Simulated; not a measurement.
# O6La2Al2, r2SCAN with spin-orbit coupling: a self-consistent calculation at fixed positions

Program: an electronic-structure code (development build), plane waves with its own PAW datasets. The cell is a known structure type with other elements put in, at an estimated volume. It was generated, and needn't be a real material.

## Input

Lengths are in Å, energies in eV and positions fractional. Keys for the starting density, mixing and convergence are left out.

```yaml
crystal:
  lattice:
    - [2.727433, 1.574689, 4.425858]
    - [-2.727433, 1.574689, 4.425858]
    - [0.0, -3.149368, 4.425858]
  atoms:
    - { symbol: O, position: [0.7943, 0.7057, 0.25] }
    - { symbol: O, position: [0.25, 0.7943, 0.7057] }
    - { symbol: O, position: [0.7057, 0.25, 0.7943] }
    - { symbol: O, position: [0.2057, 0.2943, 0.75] }
    - { symbol: O, position: [0.75, 0.2057, 0.2943] }
    - { symbol: O, position: [0.2943, 0.75, 0.2057] }
    - { symbol: La, position: [0.25, 0.25, 0.25] }
    - { symbol: La, position: [0.75, 0.75, 0.75] }
    - { symbol: Al, position: [0.0, 0.0, 0.0] }
    - { symbol: Al, position: [0.5, 0.5, 0.5] }
kpoints:
  mp_grid: { grid: [4, 4, 4], shift: [0.0, 0.0, 0.0] }
magnetization:
  noncollinear: true
  spin_orbit: true
scf:
  occupations: { method: methfessel_paxton, width: 0.0164 }
hamiltonian:
  pseudopotentials: { kind: paw_fr }
  xc: r2scan
basis:
  ecutwfc: 500
```

## Result

- Free energy: -17013.5922 eV per cell, -1701.3592 eV per atom (its zero depends on the PAW datasets)
- Energy extrapolated to zero smearing: -17013.5922 eV per cell
- Valence electrons: 64
- k-points at the start of the run: 13
- Spin: spinor wavefunctions, with every site's spin moment under 0.01 μB

Electrons near each atom are the smooth valence density's integral over a sphere (radii in Å: O 0.95, La 1.40, Al 1.40). The spheres may overlap, only waves up to 11 Å⁻¹ are summed, and the values aren't ionic charges.

| Atom | Electrons |
|---|---|
| O 1 | 5.81 |
| O 2 | 5.81 |
| O 3 | 5.81 |
| O 4 | 5.81 |
| O 5 | 5.81 |
| O 6 | 5.81 |
| La 7 | 8.15 |
| La 8 | 8.15 |
| Al 9 | 3.52 |
| Al 10 | 3.52 |

Long-wave Fourier components of the smooth valence density, as its integral over the cell times exp(-iG·r), in electrons:

| h k l | d, Å | Re | Im |
|---|---|---|---|
| 0 1 1 | 3.849 | 0.13 | 0.00 |
| 1 0 1 | 3.849 | 0.13 | 0.00 |
| 1 1 0 | 3.849 | 0.13 | 0.00 |
| 0 1 -1 | 2.727 | -1.98 | 0.00 |
| 1 0 -1 | 2.727 | -1.98 | 0.00 |
| 1 -1 0 | 2.727 | -1.98 | 0.00 |
| 1 1 2 | 2.716 | -0.70 | 0.00 |
| 1 2 1 | 2.716 | -0.70 | 0.00 |
| 2 1 1 | 2.716 | -0.70 | 0.00 |
| 0 1 2 | 2.322 | 8.01 | 0.00 |
| 0 2 1 | 2.322 | -8.01 | 0.00 |
| 1 0 2 | 2.322 | -8.01 | 0.00 |
| 1 2 0 | 2.322 | 8.01 | 0.00 |
| 2 0 1 | 2.322 | 8.01 | 0.00 |

This state isn't known to be the ground state.
